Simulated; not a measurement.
# SmCl4, r2SCAN: a self-consistent calculation at fixed positions

Program: an electronic-structure code (development build), plane waves with its own PAW datasets. The system is an isolated atom, molecule or cluster in a periodic box.

## Input

Lengths are in Å, energies in eV and positions fractional. Keys for the starting density, mixing and convergence are left out.

```yaml
crystal:
  lattice:
    - [12.549825, 0.0, 0.0]
    - [0.0, 12.261773, 0.0]
    - [0.0, 0.0, 12.2871]
  atoms:
    - { symbol: Sm, position: [0.529357438, 0.449572795, 0.474706012], spin: 5 }
    - { symbol: Cl, position: [0.591627328, 0.68196212, 0.526115519] }
    - { symbol: Cl, position: [0.689261932, 0.352088348, 0.317382334] }
    - { symbol: Cl, position: [0.310738068, 0.446119116, 0.37207355] }
    - { symbol: Cl, position: [0.526998386, 0.31803788, 0.682617666] }
kpoints:
  mp_grid: { grid: [1, 1, 1], shift: [0.0, 0.0, 0.0] }
magnetization:
  spin_polarized: true
scf:
  occupations: { method: fermi_dirac }
hamiltonian:
  pseudopotentials: { kind: paw }
  xc: r2scan
basis:
  ecutwfc: 500
```

## Result

- Free energy: -12597.2965 eV per cell, -2519.4593 eV per atom (its zero depends on the PAW datasets)
- Energy extrapolated to zero smearing: -12597.1168 eV per cell
- Valence electrons: 44
- k-points at the start of the run: 1
- Spin: collinear
- Total spin moment of the cell: about 4.0 μB

Electrons near each atom are the smooth valence density's integral over a sphere (radii in Å: Sm 1.40, Cl 1.28). The spheres may overlap, only waves up to 11 Å⁻¹ are summed, and the values aren't ionic charges. The spin moments are the program's own, from other spheres that don't overlap.

| Atom | Electrons | Spin moment, μB |
|---|---|---|
| Sm 1 | 13.36 | 5.42 |
| Cl 2 | 6.04 | -0.33 |
| Cl 3 | 6.04 | -0.34 |
| Cl 4 | 6.04 | -0.33 |
| Cl 5 | 6.04 | -0.33 |

Long-wave Fourier components of the smooth valence density, as its integral over the cell times exp(-iG·r), in electrons:

| h k l | d, Å | Re | Im |
|---|---|---|---|
| 1 0 0 | 12.550 | -32.0 | 7.59 |
| 0 0 1 | 12.287 | -31.6 | -6.13 |
| 0 1 0 | 12.262 | -30.1 | -12.3 |
| 1 0 1 | 8.780 | 24.4 | -5.46 |
| 1 0 -1 | 8.780 | 24.4 | -4.13 |
| 1 1 0 | 8.771 | 23.2 | 5.67 |
| 1 -1 0 | 8.771 | 20.4 | -10.2 |
| 0 1 1 | 8.679 | 20.2 | 11.7 |
| 0 1 -1 | 8.679 | 25.4 | -2.72 |
| 1 1 1 | 7.138 | -16.7 | -6.21 |
| 1 1 -1 | 7.138 | -16.0 | 3.34 |
| 1 -1 1 | 7.138 | -16.6 | 4.91 |
| 1 -1 -1 | 7.138 | -21.6 | 3.93 |
| 2 0 0 | 6.275 | 11.5 | -12.3 |

This state isn't known to be the ground state.
